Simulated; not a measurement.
# ErCu, PBE: a self-consistent calculation at fixed positions

Program: an electronic-structure code (development build), plane waves with its own PAW datasets. The cell is a known structure type with other elements put in, then strained and with its atoms displaced. It was generated, and needn't be a real material.

## Input

Lengths are in Å, energies in eV and positions fractional. Keys for the starting density, mixing and convergence are left out.

```yaml
crystal:
  lattice:
    - [3.709021, 0.0012, 0.005012]
    - [0.0012, 3.64872, -0.004031]
    - [0.005012, -0.004031, 3.673768]
  atoms:
    - { symbol: Er, position: [0.013276, 0.983365, 0.015782] }
    - { symbol: Cu, position: [0.519654, 0.488472, 0.511221] }
kpoints:
  mp_grid: { grid: [5, 5, 5], shift: [0.0, 0.0, 0.5] }
magnetization:
  spin_polarized: false
scf:
  occupations: { method: fermi_dirac }
  lower_state_search: "off"
hamiltonian:
  pseudopotentials: { kind: paw }
  xc: pbe
basis:
  ecutwfc: 420
```

## Result

- Free energy: -18711.5638 eV per cell, -9355.7819 eV per atom (its zero depends on the PAW datasets)
- Energy extrapolated to zero smearing: -18711.2748 eV per cell
- Valence electrons: 41
- k-points at the start of the run: 63
- Spin: not polarised

Electrons near each atom are the smooth valence density's integral over a sphere (radii in Å: Er 1.40, Cu 1.40). The spheres may overlap, only waves up to 11 Å⁻¹ are summed, and the values aren't ionic charges.

| Atom | Electrons |
|---|---|
| Er 1 | 19.91 |
| Cu 2 | 18.27 |

Long-wave Fourier components of the smooth valence density, as the integral over the cell of the density times exp(-iG·r), in electrons:

| h k l | d, Å | Re | Im |
|---|---|---|---|
| 1 0 0 | 3.709 | 0.56 | 0.59 |
| 0 0 1 | 3.674 | 0.42 | -0.50 |
| 0 1 0 | 3.649 | 0.41 | 0.55 |
| 1 0 1 | 2.614 | 26.3 | -5.02 |
| 1 0 -1 | 2.607 | 26.7 | -0.51 |
| 1 1 0 | 2.602 | 26.7 | -0.41 |
| 1 -1 0 | 2.600 | 26.2 | -5.10 |
| 0 1 -1 | 2.592 | 26.2 | 4.58 |
| 0 1 1 | 2.586 | 26.6 | 0.10 |
| 1 -1 1 | 2.126 | -0.81 | -0.02 |
| 1 1 1 | 2.124 | -0.72 | 0.57 |
| 1 1 -1 | 2.123 | -0.86 | 1.10 |
| 1 -1 -1 | 2.119 | -0.74 | 0.50 |
| 2 0 0 | 1.855 | 19.6 | -4.18 |

This state isn't known to be the ground state. Spin polarisation was switched off, and a magnetic state may lie much lower.
